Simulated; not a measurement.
# Se8Ag2N4Na2, r2SCAN: a self-consistent calculation at fixed positions

Program: an electronic-structure code (development build), plane waves with its own PAW datasets. The cell is a known structure type with other elements put in, at an estimated volume. It was generated, and needn't be a real material.

## Input

Lengths are in Å, energies in eV and positions fractional. Keys for the starting density, mixing and convergence are left out.

```yaml
crystal:
  lattice:
    - [-4.77231, 6.553392, 0.0]
    - [4.77231, 0.0, 6.462767]
    - [4.77231, 6.553392, 0.0]
  atoms:
    - { symbol: Se, position: [0.9113, 0.0852, 0.4075] }
    - { symbol: Se, position: [0.1739, 0.0852, 0.5073] }
    - { symbol: Se, position: [0.5073, 0.9148, 0.1739] }
    - { symbol: Se, position: [0.4075, 0.9148, 0.9113] }
    - { symbol: Ag, position: [0.25, 0.5, 0.25] }
    - { symbol: "N", position: [0.5187, 0.0374, 0.9813] }
    - { symbol: "N", position: [0.9813, 0.9626, 0.5187] }
    - { symbol: Na, position: [0.75, 0.5, 0.75] }
    - { symbol: Se, position: [0.7952, 0.471, 0.3964] }
    - { symbol: Se, position: [0.6758, 0.471, 0.1326] }
    - { symbol: Se, position: [0.1326, 0.529, 0.6758] }
    - { symbol: Se, position: [0.3964, 0.529, 0.7952] }
    - { symbol: Na, position: [0.5, 0.0, 0.5] }
    - { symbol: Ag, position: [0.0, 0.0, 0.0] }
    - { symbol: "N", position: [0.7941, 0.5882, 0.2059] }
    - { symbol: "N", position: [0.2059, 0.4118, 0.7941] }
kpoints:
  mp_grid: { grid: [3, 3, 3], shift: [0.5, 0.0, 0.5] }
magnetization:
  spin_polarized: false
scf:
  occupations: { method: fermi_dirac }
  lower_state_search: "off"
hamiltonian:
  pseudopotentials: { kind: paw }
  xc: r2scan
basis:
  ecutwfc: 500
```

## Result

- Free energy: -63525.5368 eV per cell, -3970.3460 eV per atom (its zero depends on the PAW datasets)
- Energy extrapolated to zero smearing: -63525.4865 eV per cell
- Valence electrons: 204
- k-points at the start of the run: 8
- Spin: not polarised

Electrons near each atom are the smooth valence density's integral over a sphere (radii in Å: Se 1.40, Ag 1.40, N 1.02, Na 1.40). The spheres may overlap, only waves up to 11 Å⁻¹ are summed, and the values aren't ionic charges.

| Atom | Electrons |
|---|---|
| Se 1 | 16.31 |
| Se 2 | 16.31 |
| Se 3 | 16.31 |
| Se 4 | 16.31 |
| Ag 5 | 17.83 |
| N 6 | 6.13 |
| N 7 | 6.13 |
| Na 8 | 8.22 |
| Se 9 | 16.19 |
| Se 10 | 16.19 |
| Se 11 | 16.19 |
| Se 12 | 16.19 |
| Na 13 | 8.24 |
| Ag 14 | 17.75 |
| N 15 | 5.94 |
| N 16 | 5.94 |

Long-wave Fourier components of the smooth valence density, as its integral over the cell times exp(-iG·r), in electrons:

| h k l | d, Å | Re | Im |
|---|---|---|---|
| 0 0 1 | 6.625 | -0.44 | -13.2 |
| 0 1 1 | 6.625 | -0.44 | 13.2 |
| 1 0 0 | 6.625 | -0.44 | -13.2 |
| 1 -1 0 | 6.625 | -0.44 | 13.2 |
| 1 0 1 | 6.553 | -3.48 | 0.00 |
| 0 1 0 | 6.463 | -6.09 | 0.00 |
| 1 -1 -1 | 4.772 | 1.46 | 0.00 |
| 1 1 1 | 4.602 | -6.03 | 0.00 |
| 1 -1 1 | 4.602 | -6.03 | 0.00 |
| 0 1 2 | 3.858 | 93.6 | 0.00 |
| 2 -1 0 | 3.858 | 93.6 | 0.00 |
| 1 0 -1 | 3.839 | -51.5 | 0.00 |
| 1 -2 -1 | 3.839 | -51.5 | 0.00 |
| 1 0 2 | 3.797 | 22.4 | 15.6 |

This state isn't known to be the ground state.
